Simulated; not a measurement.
# Sr2Au2Bi2, a composed functional: a self-consistent calculation at fixed positions

Program: an electronic-structure code (development build), plane waves with its own PAW datasets. The cell is a slab in vacuum. It was generated, and needn't be a real material.

## Input

Lengths are in Å, energies in eV and positions fractional. Keys for the starting density, mixing and convergence are left out.

```yaml
crystal:
  lattice:
    - [8.875279, 0.0, 0.0]
    - [0.136939, 4.844198, 0.0]
    - [0.0, 0.0, 12.509106]
  atoms:
    - { symbol: Sr, position: [0.248752, 0.725157, 0.284968] }
    - { symbol: Sr, position: [0.770398, 0.74642, 0.059818] }
    - { symbol: Au, position: [0.011317, 0.221952, 0.163444] }
    - { symbol: Au, position: [0.504183, 0.240549, 0.171609] }
    - { symbol: Bi, position: [0.759073, 0.756536, 0.285947] }
    - { symbol: Bi, position: [0.222629, 0.737948, 0.061005] }
kpoints:
  mp_grid: { grid: [2, 4, 1], shift: [0.5, 0.5, 0.0] }
magnetization:
  spin_polarized: false
scf:
  occupations: { method: fermi_dirac }
  lower_state_search: "off"
hamiltonian:
  pseudopotentials: { kind: paw }
  xc: { exchange: r2scan, correlation: pbesol }
basis:
  ecutwfc: 500
```

## Result

- Free energy: -58327.3643 eV per cell, -9721.2274 eV per atom (its zero depends on the PAW datasets)
- Energy extrapolated to zero smearing: -58327.2795 eV per cell
- Valence electrons: 88
- k-points at the start of the run: 4
- Spin: not polarised

Electrons near each atom are the smooth valence density's integral over a sphere (radii in Å: Sr 1.40, Au 1.40, Bi 1.40). The spheres may overlap, only waves up to 11 Å⁻¹ are summed, and the values aren't ionic charges.

| Atom | Electrons |
|---|---|
| Sr 1 | 8.04 |
| Sr 2 | 8.04 |
| Au 3 | 17.68 |
| Au 4 | 17.68 |
| Bi 5 | 12.78 |
| Bi 6 | 12.80 |

Long-wave Fourier components of the smooth valence density, as its integral over the cell times exp(-iG·r), in electrons:

| h k l | d, Å | Re | Im |
|---|---|---|---|
| 0 0 1 | 12.509 | 35.2 | -64.2 |
| 1 0 0 | 8.872 | 4.34 | -0.68 |
| 1 0 1 | 7.237 | 6.29 | -8.17 |
| 1 0 -1 | 7.237 | 1.08 | -5.09 |
| 0 0 2 | 6.255 | -21.1 | -34.8 |
| 1 0 2 | 5.112 | -3.06 | -9.49 |
| 1 0 -2 | 5.112 | 8.91 | -4.58 |
| 0 1 0 | 4.844 | 2.07 | 5.60 |
| 0 1 1 | 4.517 | -1.51 | -4.61 |
| 0 1 -1 | 4.517 | 3.51 | -0.30 |
| 2 0 0 | 4.436 | -3.54 | -3.80 |
| 1 1 0 | 4.303 | 0.75 | 5.57 |
| 1 -1 0 | 4.202 | 2.39 | -1.67 |
| 2 0 1 | 4.181 | 1.33 | -6.79 |

This state isn't known to be the ground state.
